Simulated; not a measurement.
# DyC2Ni, PBE: a self-consistent calculation at fixed positions

Program: an electronic-structure code (development build), plane waves with its own PAW datasets. The cell is strained, with displaced atoms. It was generated, and needn't be a real material.

## Input

Lengths are in Å, energies in eV and positions fractional. Keys for the starting density, mixing and convergence are left out.

```yaml
crystal:
  lattice:
    - [-3.463022, 0.009201, -0.005957]
    - [0.010862, -2.188322, 2.914196]
    - [-0.000769, 2.207939, 2.928832]
  atoms:
    - { symbol: Dy, position: [0.992672, 0.999163, 0.00289] }
    - { symbol: C, position: [0.465676, 0.166966, 0.44919] }
    - { symbol: C, position: [0.477485, 0.451297, 0.131812] }
    - { symbol: Ni, position: [0.487878, 0.613346, 0.639631] }
kpoints:
  mp_grid: { grid: [5, 5, 5], shift: [0.5, 0.5, 0.0] }
magnetization:
  spin_polarized: false
scf:
  occupations: { method: cold, width: 0.2142 }
  lower_state_search: "off"
hamiltonian:
  pseudopotentials: { kind: paw }
  xc: pbe
basis:
  ecutwfc: 420
```

## Result

- Free energy: -16943.5949 eV per cell, -4235.8987 eV per atom (its zero depends on the PAW datasets)
- Energy extrapolated to zero smearing: -16943.5448 eV per cell
- Valence electrons: 46
- k-points at the start of the run: 63
- Spin: not polarised

Electrons near each atom are the smooth valence density's integral over a sphere (radii in Å: Dy 1.40, C 1.06, Ni 1.38). The spheres may overlap, only waves up to 11 Å⁻¹ are summed, and the values aren't ionic charges.

| Atom | Electrons |
|---|---|
| Dy 1 | 18.12 |
| C 2 | 4.39 |
| C 3 | 4.52 |
| Ni 4 | 18.80 |

Long-wave Fourier components of the smooth valence density, as its integral over the cell times exp(-iG·r), in electrons:

| h k l | d, Å | Re | Im |
|---|---|---|---|
| 0 0 1 | 3.524 | 4.06 | 8.17 |
| 0 1 0 | 3.502 | 1.81 | 6.43 |
| 1 0 0 | 3.463 | -5.79 | -1.43 |
| 0 1 1 | 2.921 | 8.41 | -11.0 |
| 1 0 1 | 2.473 | 19.4 | -6.38 |
| 1 -1 0 | 2.470 | 20.7 | 7.02 |
| 1 0 -1 | 2.467 | 18.6 | 8.95 |
| 1 1 0 | 2.454 | 20.9 | -4.53 |
| 1 -1 -1 | 2.237 | 13.0 | -8.51 |
| 1 1 1 | 2.229 | 11.9 | 10.3 |
| 0 1 -1 | 2.198 | 19.7 | 2.23 |
| 1 -1 1 | 1.860 | -1.33 | 1.24 |
| 1 1 -1 | 1.851 | -0.96 | -1.74 |
| 0 1 2 | 1.785 | 15.4 | 6.20 |

This state isn't known to be the ground state.
